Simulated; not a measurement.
# Pb2Pt4Sb8, a composed functional: a self-consistent calculation at fixed positions

Program: an electronic-structure code (development build), plane waves with its own PAW datasets. The cell is a known structure type with other elements put in, at an estimated volume. It was generated, and needn't be a real material.

## Input

Lengths are in Å, energies in eV and positions fractional. Keys for the starting density, mixing and convergence are left out.

```yaml
crystal:
  lattice:
    - [7.597673, 0.0, 0.0]
    - [-3.522885, 7.472616, 0.0]
    - [-2.222258, -2.000108, 6.212723]
  atoms:
    - { symbol: Pb, position: [0.75, 0.8609, 0.143] }
    - { symbol: Pb, position: [0.25, 0.1391, 0.857] }
    - { symbol: Pt, position: [0.0, 0.5, 0.5] }
    - { symbol: Pt, position: [0.5, 0.0, 0.5] }
    - { symbol: Pt, position: [0.0, 0.5, 0.0] }
    - { symbol: Pt, position: [0.5, 0.5, 0.5] }
    - { symbol: Sb, position: [0.598, 0.282, 0.35] }
    - { symbol: Sb, position: [0.402, 0.718, 0.65] }
    - { symbol: Sb, position: [0.336, 0.5, 0.12] }
    - { symbol: Sb, position: [0.664, 0.5, 0.88] }
    - { symbol: Sb, position: [0.163, 0.85, 0.176] }
    - { symbol: Sb, position: [0.837, 0.15, 0.824] }
    - { symbol: Sb, position: [0.127, 0.274, 0.481] }
    - { symbol: Sb, position: [0.873, 0.726, 0.519] }
kpoints:
  mp_grid: { grid: [3, 3, 3], shift: [0.5, 0.5, 0.0] }
magnetization:
  spin_polarized: false
scf:
  occupations: { method: fermi_dirac }
  lower_state_search: "off"
hamiltonian:
  pseudopotentials: { kind: paw }
  xc:
    exchange: { pbe: { weight: 1.0, kappa: 0.462, mu: 0.2528 } }
    correlation: pbesol
basis:
  ecutwfc: 420
```

## Result

- Free energy: -126229.1219 eV per cell, -9016.3658 eV per atom (its zero depends on the PAW datasets)
- Energy extrapolated to zero smearing: -126228.9985 eV per cell
- Valence electrons: 220
- k-points at the start of the run: 14
- Spin: not polarised

Electrons near each atom are the smooth valence density's integral over a sphere (radii in Å: Pb 1.40, Pt 1.40, Sb 1.40). The spheres may overlap, only waves up to 11 Å⁻¹ are summed, and the values aren't ionic charges.

| Atom | Electrons |
|---|---|
| Pb 1 | 12.06 |
| Pb 2 | 12.06 |
| Pt 3 | 17.35 |
| Pt 4 | 17.31 |
| Pt 5 | 17.38 |
| Pt 6 | 17.64 |
| Sb 7 | 13.36 |
| Sb 8 | 13.36 |
| Sb 9 | 13.34 |
| Sb 10 | 13.34 |
| Sb 11 | 13.25 |
| Sb 12 | 13.25 |
| Sb 13 | 13.27 |
| Sb 14 | 13.27 |

Long-wave Fourier components of the smooth valence density, as its integral over the cell times exp(-iG·r), in electrons:

| h k l | d, Å | Re | Im |
|---|---|---|---|
| 0 1 0 | 7.113 | -37.3 | 0.00 |
| 1 -1 0 | 6.587 | -5.27 | 0.00 |
| 1 0 0 | 6.241 | -2.81 | 0.00 |
| 0 0 1 | 6.213 | -27.5 | 0.00 |
| 1 0 -1 | 5.774 | 28.6 | 0.00 |
| 0 1 -1 | 5.607 | -4.91 | 0.00 |
| 1 -1 -1 | 4.924 | 16.8 | 0.00 |
| 1 -1 1 | 4.200 | -3.81 | 0.00 |
| 1 1 -1 | 4.143 | -14.5 | 0.00 |
| 0 1 1 | 4.098 | 10.8 | 0.00 |
| 1 -2 0 | 4.084 | -11.1 | 0.00 |
| 1 1 0 | 3.840 | -10.4 | 0.00 |
| 1 0 1 | 3.697 | 12.5 | 0.00 |
| 2 -1 -1 | 3.669 | -44.1 | 0.00 |

This state isn't known to be the ground state.
